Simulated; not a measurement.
# Be8B2, PBE: a self-consistent calculation at fixed positions

Program: an electronic-structure code (development build), plane waves with its own PAW datasets. The cell is strained, with displaced atoms. It was generated, and needn't be a real material.

## Input

Lengths are in Å, energies in eV and positions fractional. Keys for the starting density, mixing and convergence are left out.

```yaml
crystal:
  lattice:
    - [3.37989, -0.001154, -0.011561]
    - [-0.001154, 3.390115, 0.017842]
    - [-0.024193, 0.037337, 7.078106]
  atoms:
    - { symbol: Be, position: [0.974104, 0.005368, 0.984874] }
    - { symbol: Be, position: [0.548432, 0.437229, 0.006231] }
    - { symbol: Be, position: [0.998107, 0.481962, 0.512035] }
    - { symbol: Be, position: [0.552097, 0.002227, 0.503692] }
    - { symbol: B, position: [0.967304, 0.536874, 0.161887] }
    - { symbol: B, position: [0.408415, 0.996926, 0.803553] }
    - { symbol: Be, position: [0.019455, 0.040312, 0.339581] }
    - { symbol: Be, position: [0.525452, 0.508344, 0.291595] }
    - { symbol: Be, position: [0.534902, 0.540691, 0.726415] }
    - { symbol: Be, position: [0.994029, 0.082669, 0.676825] }
kpoints:
  mp_grid: { grid: [5, 5, 3], shift: [0.5, 0.5, 0.0] }
magnetization:
  spin_polarized: false
scf:
  occupations: { method: fermi_dirac }
  lower_state_search: "off"
hamiltonian:
  pseudopotentials: { kind: paw }
  xc: pbe
basis:
  ecutwfc: 420
```

## Result

- Free energy: -1050.9822 eV per cell, -105.0982 eV per atom (its zero depends on the PAW datasets)
- Energy extrapolated to zero smearing: -1050.9615 eV per cell
- Valence electrons: 22
- k-points at the start of the run: 38
- Spin: not polarised

Electrons near each atom are the smooth valence density's integral over a sphere (radii in Å: Be 1.31, B 1.15). The spheres may overlap, only waves up to 11 Å⁻¹ are summed, and the values aren't ionic charges.

| Atom | Electrons |
|---|---|
| Be 1 | 2.23 |
| Be 2 | 2.45 |
| Be 3 | 2.50 |
| Be 4 | 2.54 |
| B 5 | 3.05 |
| B 6 | 3.20 |
| Be 7 | 2.45 |
| Be 8 | 2.53 |
| Be 9 | 2.68 |
| Be 10 | 2.93 |

Long-wave Fourier components of the smooth valence density, as its integral over the cell times exp(-iG·r), in electrons:

| h k l | d, Å | Re | Im |
|---|---|---|---|
| 0 0 1 | 7.078 | -0.01 | 0.63 |
| 0 0 2 | 3.539 | -1.27 | -0.32 |
| 0 1 0 | 3.390 | 0.03 | -0.43 |
| 1 0 0 | 3.380 | 0.35 | 0.35 |
| 0 1 1 | 3.070 | -0.38 | 3.03 |
| 1 0 -1 | 3.058 | -1.09 | 2.13 |
| 0 1 -1 | 3.045 | -0.95 | -2.41 |
| 1 0 1 | 3.042 | 0.89 | -2.30 |
| 0 1 2 | 2.461 | 0.08 | 1.31 |
| 1 0 -2 | 2.453 | -0.11 | 1.96 |
| 1 0 2 | 2.436 | 1.17 | -0.82 |
| 0 1 -2 | 2.435 | -0.19 | -1.89 |
| 1 -1 0 | 2.394 | -0.59 | -0.74 |
| 1 1 0 | 2.393 | -0.61 | -1.04 |

This state isn't known to be the ground state.
